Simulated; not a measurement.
# Ag2Co2S4, PBE: a self-consistent calculation at fixed positions

Program: an electronic-structure code (development build), plane waves with its own PAW datasets. The cell is a known structure type with other elements put in, at an estimated volume. It was generated, and needn't be a real material.

## Input

Lengths are in Å, energies in eV and positions fractional. Keys for the starting density, mixing and convergence are left out.

```yaml
crystal:
  lattice:
    - [0.0, 5.01096741, 0.0]
    - [5.01096741, 0.0, 0.0]
    - [2.50548321, 2.50548321, -5.52132596]
  atoms:
    - { symbol: Ag, position: [0.02, 0.02, 0.96] }
    - { symbol: Ag, position: [0.77, 0.27, 0.46] }
    - { symbol: Co, position: [0.52, 0.52, 0.96] }
    - { symbol: Co, position: [0.27, 0.77, 0.46] }
    - { symbol: S, position: [0.21, 0.21, 0.58] }
    - { symbol: S, position: [0.96, 0.46, 0.08] }
    - { symbol: S, position: [0.75, 0.75, 0.5] }
    - { symbol: S, position: [0.5, 0.0, 0.0] }
kpoints:
  mp_grid: { grid: [4, 4, 3], shift: [0.5, 0.5, 0.0] }
magnetization:
  spin_polarized: false
scf:
  occupations: { method: fermi_dirac }
  lower_state_search: "off"
hamiltonian:
  pseudopotentials: { kind: paw }
  xc: pbe
basis:
  ecutwfc: 420
```

## Result

- Free energy: -29037.7160 eV per cell, -3629.7145 eV per atom (its zero depends on the PAW datasets)
- Energy extrapolated to zero smearing: -29037.5410 eV per cell
- Valence electrons: 96
- k-points at the start of the run: 16
- Spin: not polarised

Electrons near each atom are the smooth valence density's integral over a sphere (radii in Å: Ag 1.40, Co 1.39, S 1.32). The spheres may overlap, only waves up to 11 Å⁻¹ are summed, and the values aren't ionic charges.

| Atom | Electrons |
|---|---|
| Ag 1 | 18.40 |
| Ag 2 | 18.40 |
| Co 3 | 16.18 |
| Co 4 | 16.18 |
| S 5 | 5.54 |
| S 6 | 5.54 |
| S 7 | 5.29 |
| S 8 | 5.29 |

Long-wave Fourier components of the smooth valence density, as its integral over the cell times exp(-iG·r), in electrons:

| h k l | d, Å | Re | Im |
|---|---|---|---|
| 0 1 0 | 4.563 | 1.99 | -2.01 |
| 0 1 1 | 4.563 | 1.99 | 2.01 |
| 1 0 0 | 4.563 | 2.01 | 1.99 |
| 1 0 1 | 4.563 | 2.01 | -1.99 |
| 1 1 2 | 2.982 | 38.8 | 15.0 |
| 1 1 0 | 2.982 | 38.8 | -15.1 |
| 1 -1 1 | 2.982 | 38.8 | 15.0 |
| 1 -1 -1 | 2.982 | 38.8 | -15.0 |
| 0 1 2 | 2.966 | -1.09 | 2.41 |
| 0 1 -1 | 2.966 | -1.09 | -2.40 |
| 1 0 2 | 2.966 | -2.41 | -1.09 |
| 1 0 -1 | 2.966 | -2.40 | 1.09 |
| 0 0 2 | 2.761 | 48.5 | 19.4 |
| 0 2 1 | 2.506 | 51.2 | 0.00 |

This state isn't known to be the ground state.
